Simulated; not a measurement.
# Na6Al2Te4, r2SCAN: a self-consistent calculation at fixed positions

Program: an electronic-structure code (development build), plane waves with its own PAW datasets. The cell is a known structure type with other elements put in, at an estimated volume. It was generated, and needn't be a real material.

## Input

Lengths are in Å, energies in eV and positions fractional. Keys for the starting density, mixing and convergence are left out.

```yaml
crystal:
  lattice:
    - [0.0, 0.0, 6.575173]
    - [7.328229, 0.0, 0.0]
    - [3.664114, 7.137801, -3.287586]
  atoms:
    - { symbol: Na, position: [0.25, 0.5, 0.0] }
    - { symbol: Na, position: [0.75, 0.5, 0.0] }
    - { symbol: Al, position: [0.25, 0.0, 0.0] }
    - { symbol: Al, position: [0.75, 0.0, 0.0] }
    - { symbol: Te, position: [0.10055, 0.09575, 0.2011] }
    - { symbol: Te, position: [0.89945, 0.90425, 0.7989] }
    - { symbol: Te, position: [0.39945, 0.29685, 0.7989] }
    - { symbol: Te, position: [0.60055, 0.70315, 0.2011] }
    - { symbol: Na, position: [0.30794, 0.00409, 0.61588] }
    - { symbol: Na, position: [0.69206, 0.99591, 0.38412] }
    - { symbol: Na, position: [0.19206, 0.61997, 0.38412] }
    - { symbol: Na, position: [0.80794, 0.38003, 0.61588] }
kpoints:
  mp_grid: { grid: [3, 3, 3], shift: [0.0, 0.0, 0.5] }
magnetization:
  spin_polarized: false
scf:
  occupations: { method: fermi_dirac, width: 0.0373 }
  lower_state_search: "off"
hamiltonian:
  pseudopotentials: { kind: paw }
  xc: r2scan
basis:
  ecutwfc: 500
```

## Result

- Free energy: -37996.7207 eV per cell, -3166.3934 eV per atom (its zero depends on the PAW datasets)
- Energy extrapolated to zero smearing: -37996.7110 eV per cell
- Valence electrons: 124
- k-points at the start of the run: 8
- Spin: not polarised

Electrons near each atom are the smooth valence density's integral over a sphere (radii in Å: Na 1.40, Al 1.40, Te 1.40). The spheres may overlap, only waves up to 11 Å⁻¹ are summed, and the values aren't ionic charges.

| Atom | Electrons |
|---|---|
| Na 1 | 8.27 |
| Na 2 | 8.27 |
| Al 3 | 2.25 |
| Al 4 | 2.25 |
| Te 5 | 14.26 |
| Te 6 | 14.26 |
| Te 7 | 14.26 |
| Te 8 | 14.26 |
| Na 9 | 8.23 |
| Na 10 | 8.23 |
| Na 11 | 8.23 |
| Na 12 | 8.23 |

Long-wave Fourier components of the smooth valence density, as its integral over the cell times exp(-iG·r), in electrons:

| h k l | d, Å | Re | Im |
|---|---|---|---|
| 0 0 1 | 7.138 | 13.6 | 0.00 |
| 0 1 1 | 6.519 | 7.30 | 0.00 |
| 0 1 0 | 6.519 | 7.30 | 0.00 |
| 1 1 1 | 4.036 | -24.0 | 0.00 |
| 1 -1 -2 | 4.036 | -24.0 | 0.00 |
| 1 1 -1 | 4.036 | 24.0 | 0.00 |
| 1 -1 0 | 4.036 | 24.0 | 0.00 |
| 0 1 2 | 3.991 | -27.1 | 0.00 |
| 0 1 -1 | 3.991 | -27.1 | 0.00 |
| 0 2 1 | 3.664 | -38.5 | 0.00 |
| 0 0 2 | 3.569 | -16.2 | 0.00 |
| 2 0 -1 | 3.288 | 52.9 | 0.00 |
| 0 2 2 | 3.260 | 20.0 | 0.00 |
| 0 2 0 | 3.260 | 20.0 | 0.00 |

This state isn't known to be the ground state.
